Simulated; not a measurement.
# S8Ag2Rb2Sm4, r2SCAN: a self-consistent calculation at fixed positions

Program: an electronic-structure code (development build), plane waves with its own PAW datasets. The cell is a known structure type with other elements put in, at an estimated volume. It was generated, and needn't be a real material.

## Input

Lengths are in Å, energies in eV and positions fractional. Keys for the starting density, mixing and convergence are left out.

```yaml
crystal:
  lattice:
    - [4.06668228, 0.0, 0.0]
    - [2.03334114, -6.95467043, 0.0]
    - [0.0, 0.0, -13.9546475]
  atoms:
    - { symbol: S, position: [0.26108, 0.47784, 0.38974] }
    - { symbol: S, position: [0.73892, 0.52216, 0.88974] }
    - { symbol: S, position: [0.73892, 0.52216, 0.61026] }
    - { symbol: S, position: [0.26108, 0.47784, 0.11026] }
    - { symbol: S, position: [0.4256, 0.1488, 0.75] }
    - { symbol: S, position: [0.5744, 0.8512, 0.25] }
    - { symbol: Ag, position: [0.83516, 0.32968, 0.75] }
    - { symbol: Ag, position: [0.16484, 0.67032, 0.25] }
    - { symbol: Rb, position: [0.10719, 0.78562, 0.75] }
    - { symbol: Rb, position: [0.89281, 0.21438, 0.25] }
    - { symbol: S, position: [0.0, 0.0, 0.0] }
    - { symbol: S, position: [0.0, 0.0, 0.5] }
    - { symbol: Sm, position: [0.36588, 0.26824, 0.93847] }
    - { symbol: Sm, position: [0.63412, 0.73176, 0.43847] }
    - { symbol: Sm, position: [0.63412, 0.73176, 0.06153] }
    - { symbol: Sm, position: [0.36588, 0.26824, 0.56153] }
kpoints:
  mp_grid: { grid: [5, 3, 2], shift: [0.0, 0.0, 0.0] }
magnetization:
  spin_polarized: false
scf:
  occupations: { method: fermi_dirac }
  lower_state_search: standard
hamiltonian:
  pseudopotentials: { kind: paw }
  xc: r2scan
basis:
  ecutwfc: 500
```

## Result

- Free energy: -62050.5330 eV per cell, -3878.1583 eV per atom (its zero depends on the PAW datasets)
- Energy extrapolated to zero smearing: -62050.1488 eV per cell
- Valence electrons: 168
- k-points at the start of the run: 16 (the crystal's symmetry wasn't imposed)
- Spin: not polarised

Electrons near each atom are the smooth valence density's integral over a sphere (radii in Å: S 1.32, Ag 1.40, Rb 1.40, Sm 1.40). The spheres may overlap, only waves up to 11 Å⁻¹ are summed, and the values aren't ionic charges.

| Atom | Electrons |
|---|---|
| S 1 | 5.49 |
| S 2 | 5.49 |
| S 3 | 5.49 |
| S 4 | 5.49 |
| S 5 | 5.53 |
| S 6 | 5.53 |
| Ag 7 | 18.42 |
| Ag 8 | 18.42 |
| Rb 9 | 7.48 |
| Rb 10 | 7.48 |
| S 11 | 5.35 |
| S 12 | 5.35 |
| Sm 13 | 13.64 |
| Sm 14 | 13.64 |
| Sm 15 | 13.64 |
| Sm 16 | 13.64 |

Long-wave Fourier components of the smooth valence density, as its integral over the cell times exp(-iG·r), in electrons:

| h k l | d, Å | Re | Im |
|---|---|---|---|
| 0 0 2 | 6.977 | -6.45 | 0.00 |
| 0 1 0 | 6.955 | -23.7 | 0.00 |
| 0 1 1 | 6.224 | 42.1 | 0.00 |
| 0 1 -1 | 6.224 | -42.1 | 0.00 |
| 0 1 2 | 4.926 | 8.90 | 0.00 |
| 0 1 -2 | 4.926 | 8.90 | 0.00 |
| 1 0 0 | 3.903 | -4.84 | 0.00 |
| 1 1 0 | 3.903 | -4.84 | 0.00 |
| 0 1 3 | 3.866 | 15.6 | 0.00 |
| 0 1 -3 | 3.866 | -15.6 | 0.00 |
| 1 0 1 | 3.759 | -12.5 | 0.00 |
| 1 0 -1 | 3.759 | 12.5 | 0.00 |
| 1 1 1 | 3.759 | 12.5 | 0.00 |
| 1 1 -1 | 3.759 | -12.5 | 0.00 |

This state isn't known to be the ground state.
